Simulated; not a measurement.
# Nb2O2SP, a composed functional: a self-consistent calculation at fixed positions

Program: an electronic-structure code (development build), plane waves with its own PAW datasets. The cell is a crystal's, with a point defect. It was generated, and needn't be a real material.

## Input

Lengths are in Å, energies in eV and positions fractional. Keys for the starting density, mixing and convergence are left out.

```yaml
crystal:
  lattice:
    - [3.756177, -0.02289, 0.021978]
    - [-1.897911, 3.261385, 0.022395]
    - [0.03802, 0.066686, 6.53903]
  atoms:
    - { symbol: Nb, position: [0.357398, 0.6914, 0.274499], spin: 1.0 }
    - { symbol: Nb, position: [0.658985, 0.343054, 0.733704], spin: 1.0 }
    - { symbol: O, position: [0.307547, 0.678988, 0.638342], spin: 0.0 }
    - { symbol: O, position: [0.669182, 0.34134, 0.345328], spin: 0.0 }
    - { symbol: S, position: [0.993758, 0.010342, 0.013355], spin: 0.0 }
    - { symbol: P, position: [0.812935, 0.924999, 0.503491], spin: 0.0 }
kpoints:
  mp_grid: { grid: [6, 6, 3], shift: [0, 0, 0] }
magnetization:
  spin_polarized: true
scf:
  occupations: { method: fermi_dirac, width: 0.0221 }
hamiltonian:
  pseudopotentials: { kind: paw }
  xc:
    exchange: pbe
    correlation: pbe
    exx: { coeff: 0.132, omega: 0.176 }
total_charge: 1
basis:
  ecutwfc: 420
```

## Result

- Free energy: -11911.8882 eV per cell, -1985.3147 eV per atom (its zero depends on the PAW datasets)
- Energy extrapolated to zero smearing: -11911.8875 eV per cell
- Valence electrons: 48
- k-points at the start of the run: 56
- Spin: collinear
- Total spin moment of the cell: about 0.0 μB

Electrons near each atom are the smooth valence density's integral over a sphere (radii in Å: Nb 1.40, O 0.95, S 1.32, P 1.39). The spheres may overlap, only waves up to 11 Å⁻¹ are summed, and the values aren't ionic charges. The spin moments are the program's own, from other spheres that don't overlap.

| Atom | Electrons | Spin moment, μB |
|---|---|---|
| Nb 1 | 11.35 | 0.02 |
| Nb 2 | 11.10 | -0.01 |
| O 3 | 5.72 | 0.00 |
| O 4 | 5.66 | 0.00 |
| S 5 | 5.29 | 0.00 |
| P 6 | 5.61 | 0.00 |

Long-wave Fourier components of the smooth valence density, as its integral over the cell times exp(-iG·r), in electrons:

| h k l | d, Å | Re | Im |
|---|---|---|---|
| 0 0 1 | 6.538 | -8.62 | -0.63 |
| 1 -1 0 | 3.269 | -7.37 | 0.61 |
| 0 0 2 | 3.269 | -11.5 | -0.15 |
| 0 1 0 | 3.249 | -6.27 | 1.80 |
| 1 0 0 | 3.235 | -8.49 | 2.29 |
| 0 1 1 | 2.934 | 9.60 | -2.71 |
| 1 -1 -1 | 2.924 | -0.85 | -0.79 |
| 1 -1 1 | 2.924 | 10.9 | -1.13 |
| 1 0 1 | 2.923 | 0.81 | 0.13 |
| 0 1 -1 | 2.886 | -1.01 | -0.84 |
| 1 0 -1 | 2.876 | 8.99 | -1.78 |
| 0 1 2 | 2.329 | 11.0 | 0.05 |
| 1 0 2 | 2.323 | 3.90 | -1.38 |
| 1 -1 -2 | 2.312 | 3.97 | 1.39 |

This state isn't known to be the ground state.
